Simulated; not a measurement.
# O4Rh2, PBE: a self-consistent calculation at fixed positions

Program: an electronic-structure code (development build), plane waves with its own PAW datasets. The cell matches entry 1538934 of the Crystallography Open Database, at 0.985 times its volume per atom.

## Input

Lengths are in Å, energies in eV and positions fractional. Keys for the starting density, mixing and convergence are left out.

```yaml
crystal:
  lattice:
    - [4.465712, 0.0, 0.0]
    - [0.0, 4.465712, 0.0]
    - [0.0, 0.0, 3.07397]
  atoms:
    - { symbol: O, position: [0.307, 0.307, 0.0] }
    - { symbol: O, position: [0.193, 0.807, 0.5] }
    - { symbol: O, position: [0.693, 0.693, 0.0] }
    - { symbol: O, position: [0.807, 0.193, 0.5] }
    - { symbol: Rh, position: [0.0, 0.0, 0.0] }
    - { symbol: Rh, position: [0.5, 0.5, 0.5] }
kpoints:
  mp_grid: { grid: [4, 4, 6], shift: [0.0, 0.0, 0.5] }
magnetization:
  spin_polarized: false
scf:
  occupations: { method: fermi_dirac }
  lower_state_search: "off"
hamiltonian:
  pseudopotentials: { kind: paw }
  xc: pbe
basis:
  ecutwfc: 420
```

## Result

- Free energy: -15070.4302 eV per cell, -2511.7384 eV per atom (its zero depends on the PAW datasets)
- Energy extrapolated to zero smearing: -15070.3746 eV per cell
- Valence electrons: 58
- k-points at the start of the run: 18
- Spin: not polarised

Electrons near each atom are the smooth valence density's integral over a sphere (radii in Å: O 0.95, Rh 1.40). The spheres may overlap, only waves up to 11 Å⁻¹ are summed, and the values aren't ionic charges.

| Atom | Electrons |
|---|---|
| O 1 | 5.73 |
| O 2 | 5.73 |
| O 3 | 5.73 |
| O 4 | 5.73 |
| Rh 5 | 17.09 |
| Rh 6 | 17.09 |

Long-wave Fourier components of the smooth valence density, as its integral over the cell times exp(-iG·r), in electrons:

| h k l | d, Å | Re | Im |
|---|---|---|---|
| 1 1 0 | 3.158 | 24.0 | 0.00 |
| 1 -1 0 | 3.158 | 24.0 | 0.00 |
| 0 1 1 | 2.532 | 12.5 | 0.00 |
| 0 1 -1 | 2.532 | 12.5 | 0.00 |
| 1 0 1 | 2.532 | 12.5 | 0.00 |
| 1 0 -1 | 2.532 | 12.5 | 0.00 |
| 0 2 0 | 2.233 | 5.29 | 0.00 |
| 2 0 0 | 2.233 | 5.29 | 0.00 |
| 1 1 1 | 2.203 | -11.8 | 0.00 |
| 1 1 -1 | 2.203 | -11.8 | 0.00 |
| 1 -1 1 | 2.203 | 11.8 | 0.00 |
| 1 -1 -1 | 2.203 | 11.8 | 0.00 |
| 1 2 0 | 1.997 | 7.40 | 0.00 |
| 1 -2 0 | 1.997 | -7.40 | 0.00 |

This state isn't known to be the ground state.
